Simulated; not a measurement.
# GeAg2S4Ba, PBE: a self-consistent calculation at fixed positions

Program: an electronic-structure code (development build), plane waves with its own PAW datasets. The cell is strained, with displaced atoms. It was generated, and needn't be a real material.

## Input

Lengths are in Å, energies in eV and positions fractional. Keys for the starting density, mixing and convergence are left out.

```yaml
crystal:
  lattice:
    - [-3.484935, 3.462836, 4.074749]
    - [3.458598, -3.520425, 4.101367]
    - [3.479509, 3.515, -4.123797]
  atoms:
    - { symbol: Ge, position: [0.486914, 0.483706, 0.940339] }
    - { symbol: Ag, position: [0.756763, 0.25527, 0.518765] }
    - { symbol: Ag, position: [0.251919, 0.747676, 0.536313] }
    - { symbol: S, position: [0.54911, 0.586946, 0.441869] }
    - { symbol: S, position: [0.464771, 0.823357, 0.983073] }
    - { symbol: S, position: [0.17146, 0.11699, 0.613763] }
    - { symbol: S, position: [0.848443, 0.447918, 0.991104] }
    - { symbol: Ba, position: [0.973532, 0.005472, 0.025473] }
kpoints:
  mp_grid: { grid: [4, 4, 4], shift: [0.0, 0.5, 0.5] }
magnetization:
  spin_polarized: false
scf:
  occupations: { method: fermi_dirac }
  lower_state_search: "off"
hamiltonian:
  pseudopotentials: { kind: paw }
  xc: pbe
basis:
  ecutwfc: 420
```

## Result

- Free energy: -29038.6653 eV per cell, -3629.8332 eV per atom (its zero depends on the PAW datasets)
- Energy extrapolated to zero smearing: -29038.6642 eV per cell
- Valence electrons: 86
- k-points at the start of the run: 32
- Spin: not polarised

Electrons near each atom are the smooth valence density's integral over a sphere (radii in Å: Ge 1.40, Ag 1.40, S 1.32, Ba 1.40). The spheres may overlap, only waves up to 11 Å⁻¹ are summed, and the values aren't ionic charges.

| Atom | Electrons |
|---|---|
| Ge 1 | 13.24 |
| Ag 2 | 17.91 |
| Ag 3 | 18.15 |
| S 4 | 5.22 |
| S 5 | 5.49 |
| S 6 | 5.44 |
| S 7 | 5.35 |
| Ba 8 | 7.34 |

Long-wave Fourier components of the smooth valence density, as the integral over the cell of the density times exp(-iG·r), in electrons:

| h k l | d, Å | Re | Im |
|---|---|---|---|
| 0 1 -1 | 5.345 | -6.17 | 3.52 |
| 1 0 -1 | 5.307 | -9.79 | 7.07 |
| 0 1 0 | 5.273 | -9.00 | 0.56 |
| 1 0 0 | 5.271 | -9.03 | 0.28 |
| 1 -1 0 | 4.924 | -12.1 | 2.03 |
| 0 0 1 | 4.916 | -13.2 | 10.9 |
| 1 1 -1 | 4.088 | -19.5 | -4.75 |
| 1 -1 1 | 3.489 | 32.0 | -0.30 |
| 1 -1 -1 | 3.469 | 30.0 | 2.09 |
| 1 1 -2 | 3.166 | 36.6 | -4.91 |
| 0 2 -1 | 3.153 | 37.5 | 11.6 |
| 2 0 -1 | 3.137 | 38.6 | 11.6 |
| 1 1 0 | 3.121 | 38.8 | -8.97 |
| 0 1 -2 | 2.926 | -7.25 | 11.0 |

This state isn't known to be the ground state.
